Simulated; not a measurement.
# CdI2, PBE: a self-consistent calculation at fixed positions

Program: an electronic-structure code (development build), plane waves with its own PAW datasets. The cell matches entry 1539851 of the Crystallography Open Database, at 0.984 times its volume per atom.

## Input

Lengths are in Å, energies in eV and positions fractional. Keys for the starting density, mixing and convergence are left out.

```yaml
crystal:
  lattice:
    - [2.110517, 3.65552, 0.0]
    - [-2.110517, 3.65552, 0.0]
    - [0.0, 0.0, 6.821882]
  atoms:
    - { symbol: Cd, position: [0.0, 0.0, 0.0] }
    - { symbol: I, position: [0.3333, 0.3334, 0.2492] }
    - { symbol: I, position: [0.6667, 0.6666, 0.7508] }
kpoints:
  mp_grid: { grid: [5, 5, 3], shift: [0.0, 0.0, 0.5] }
magnetization:
  spin_polarized: false
scf:
  occupations: { method: fermi_dirac }
  lower_state_search: "off"
hamiltonian:
  pseudopotentials: { kind: paw }
  xc: pbe
basis:
  ecutwfc: 420
```

## Result

- Free energy: -23281.9613 eV per cell, -7760.6538 eV per atom (its zero depends on the PAW datasets)
- Energy extrapolated to zero smearing: -23281.9613 eV per cell
- Valence electrons: 54
- k-points at the start of the run: 24
- Spin: not polarised

Electrons near each atom are the smooth valence density's integral over a sphere (radii in Å: Cd 1.40, I 1.40). The spheres may overlap, only waves up to 11 Å⁻¹ are summed, and the values aren't ionic charges.

| Atom | Electrons |
|---|---|
| Cd 1 | 18.61 |
| I 2 | 15.10 |
| I 3 | 15.10 |

Long-wave Fourier components of the smooth valence density, as its integral over the cell times exp(-iG·r), in electrons:

| h k l | d, Å | Re | Im |
|---|---|---|---|
| 0 0 1 | 6.822 | 18.4 | 0.00 |
| 0 1 0 | 3.655 | 3.25 | 0.00 |
| 1 0 0 | 3.655 | 3.27 | 0.00 |
| 1 1 0 | 3.655 | 3.27 | 0.00 |
| 0 0 2 | 3.411 | -7.87 | 0.00 |
| 0 1 1 | 3.222 | -4.63 | 0.00 |
| 0 1 -1 | 3.222 | 32.5 | 0.00 |
| 1 0 1 | 3.222 | -4.64 | 0.00 |
| 1 0 -1 | 3.222 | 32.5 | 0.00 |
| 1 1 1 | 3.222 | 32.5 | 0.00 |
| 1 1 -1 | 3.222 | -4.64 | 0.00 |
| 0 1 2 | 2.494 | 19.9 | 0.00 |
| 0 1 -2 | 2.494 | 20.3 | 0.00 |
| 1 0 2 | 2.494 | 19.9 | 0.00 |

This state isn't known to be the ground state.
